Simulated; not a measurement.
# Ba2Sb2Cl2, PBE: a self-consistent calculation at fixed positions

Program: an electronic-structure code (development build), plane waves with its own PAW datasets. The cell is a known structure type with other elements put in, at an estimated volume. It was generated, and needn't be a real material.

## Input

Lengths are in Å, energies in eV and positions fractional. Keys for the starting density, mixing and convergence are left out.

```yaml
crystal:
  lattice:
    - [4.73349, 0.0, 0.0]
    - [0.0, 4.73349, 0.0]
    - [0.0, 0.0, 7.78318]
  atoms:
    - { symbol: Ba, position: [0.25, 0.25, 0.2049] }
    - { symbol: Ba, position: [0.75, 0.75, 0.7951] }
    - { symbol: Sb, position: [0.75, 0.25, 0.0] }
    - { symbol: Sb, position: [0.25, 0.75, 0.0] }
    - { symbol: Cl, position: [0.25, 0.25, 0.6472] }
    - { symbol: Cl, position: [0.75, 0.75, 0.3528] }
kpoints:
  mp_grid: { grid: [4, 4, 3], shift: [0.0, 0.0, 0.5] }
magnetization:
  spin_polarized: false
scf:
  occupations: { method: fermi_dirac }
  lower_state_search: "off"
hamiltonian:
  pseudopotentials: { kind: paw }
  xc: pbe
basis:
  ecutwfc: 420
```

## Result

- Free energy: -27029.0944 eV per cell, -4504.8491 eV per atom (its zero depends on the PAW datasets)
- Energy extrapolated to zero smearing: -27029.0494 eV per cell
- Valence electrons: 64
- k-points at the start of the run: 12
- Spin: not polarised

Electrons near each atom are the smooth valence density's integral over a sphere (radii in Å: Ba 1.40, Sb 1.40, Cl 1.28). The spheres may overlap, only waves up to 11 Å⁻¹ are summed, and the values aren't ionic charges.

| Atom | Electrons |
|---|---|
| Ba 1 | 7.63 |
| Ba 2 | 7.63 |
| Sb 3 | 13.35 |
| Sb 4 | 13.35 |
| Cl 5 | 6.17 |
| Cl 6 | 6.17 |

Long-wave Fourier components of the smooth valence density, as its integral over the cell times exp(-iG·r), in electrons:

| h k l | d, Å | Re | Im |
|---|---|---|---|
| 0 0 1 | 7.783 | 24.2 | 0.00 |
| 0 1 1 | 4.044 | -2.29 | 0.00 |
| 0 1 -1 | 4.044 | 2.29 | 0.00 |
| 1 0 1 | 4.044 | -2.29 | 0.00 |
| 1 0 -1 | 4.044 | 2.29 | 0.00 |
| 0 0 2 | 3.892 | 10.3 | 0.00 |
| 1 1 0 | 3.347 | 2.96 | 0.00 |
| 1 -1 0 | 3.347 | -2.96 | 0.00 |
| 1 1 1 | 3.075 | 20.5 | 0.00 |
| 1 1 -1 | 3.075 | 20.5 | 0.00 |
| 1 -1 1 | 3.075 | -20.5 | 0.00 |
| 1 -1 -1 | 3.075 | -20.5 | 0.00 |
| 0 1 2 | 3.006 | -10.6 | 0.00 |
| 0 1 -2 | 3.006 | 10.6 | 0.00 |

This state isn't known to be the ground state.
